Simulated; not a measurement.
# GeBaP2O8, r2SCAN: a self-consistent calculation at fixed positions

Program: an electronic-structure code (development build), plane waves with its own PAW datasets. The cell is a slab in vacuum. It was generated, and needn't be a real material.

## Input

Lengths are in Å, energies in eV and positions fractional. Keys for the starting density, mixing and convergence are left out.

```yaml
crystal:
  lattice:
    - [4.78667, 0.0, 0.0]
    - [1.425808, 11.299108, 0.0]
    - [0.0, 0.0, 19.50188936]
  atoms:
    - { symbol: Ge, position: [0.370865, 0.788135, 0.53625686] }
    - { symbol: Ba, position: [0.910942, 0.287455, 0.53821425] }
    - { symbol: P, position: [0.961109, 0.61146, 0.53542558] }
    - { symbol: P, position: [0.82116, 0.980187, 0.53888186] }
    - { symbol: O, position: [0.734766, 0.697818, 0.56414479] }
    - { symbol: O, position: [0.031678, 0.875109, 0.51633226] }
    - { symbol: O, position: [0.862485, 0.538843, 0.46085707] }
    - { symbol: O, position: [0.385041, 0.32187, 0.45347561] }
    - { symbol: O, position: [0.471767, 0.776059, 0.43585521] }
    - { symbol: O, position: [0.546375, 0.930211, 0.55783036] }
    - { symbol: O, position: [0.776744, 0.077949, 0.47293652] }
    - { symbol: O, position: [0.212982, 0.644089, 0.52189725] }
kpoints:
  mp_grid: { grid: [4, 2, 1], shift: [0.5, 0.5, 0.0] }
magnetization:
  spin_polarized: false
scf:
  occupations: { method: fermi_dirac }
  lower_state_search: "off"
hamiltonian:
  pseudopotentials: { kind: paw }
  xc: r2scan
efield:
  axis: 3
  dipole_correction: true
basis:
  ecutwfc: 500
```

## Result

- Free energy: -16321.8335 eV per cell, -1360.1528 eV per atom (its zero depends on the PAW datasets)
- Energy extrapolated to zero smearing: -16321.6138 eV per cell
- Valence electrons: 82
- k-points at the start of the run: 4
- Spin: not polarised

Electrons near each atom are the smooth valence density's integral over a sphere (radii in Å: Ge 1.40, Ba 1.40, P 1.39, O 0.95). The spheres may overlap, only waves up to 11 Å⁻¹ are summed, and the values aren't ionic charges.

| Atom | Electrons |
|---|---|
| Ge 1 | 13.62 |
| Ba 2 | 7.26 |
| P 3 | 8.89 |
| P 4 | 7.60 |
| O 5 | 5.96 |
| O 6 | 5.93 |
| O 7 | 5.47 |
| O 8 | 5.26 |
| O 9 | 5.32 |
| O 10 | 5.89 |
| O 11 | 5.59 |
| O 12 | 6.14 |

Long-wave Fourier components of the smooth valence density, as its integral over the cell times exp(-iG·r), in electrons:

| h k l | d, Å | Re | Im |
|---|---|---|---|
| 0 0 1 | 19.502 | -78.0 | 6.56 |
| 0 1 0 | 11.299 | 4.06 | 24.0 |
| 0 1 1 | 9.777 | -9.16 | -20.1 |
| 0 1 -1 | 9.777 | 1.40 | -25.3 |
| 0 0 2 | 9.751 | 67.0 | -12.0 |
| 0 1 2 | 7.382 | 13.4 | 14.3 |
| 0 1 -2 | 7.382 | -6.62 | 24.0 |
| 0 0 3 | 6.501 | -51.2 | 15.4 |
| 0 2 0 | 5.650 | -15.3 | 5.98 |
| 0 1 3 | 5.635 | -16.5 | -7.59 |
| 0 1 -3 | 5.635 | 11.1 | -20.4 |
| 0 2 1 | 5.426 | 13.6 | -7.64 |
| 0 2 -1 | 5.426 | 15.2 | -3.56 |
| 0 2 2 | 4.888 | -10.0 | 8.60 |

This state isn't known to be the ground state.
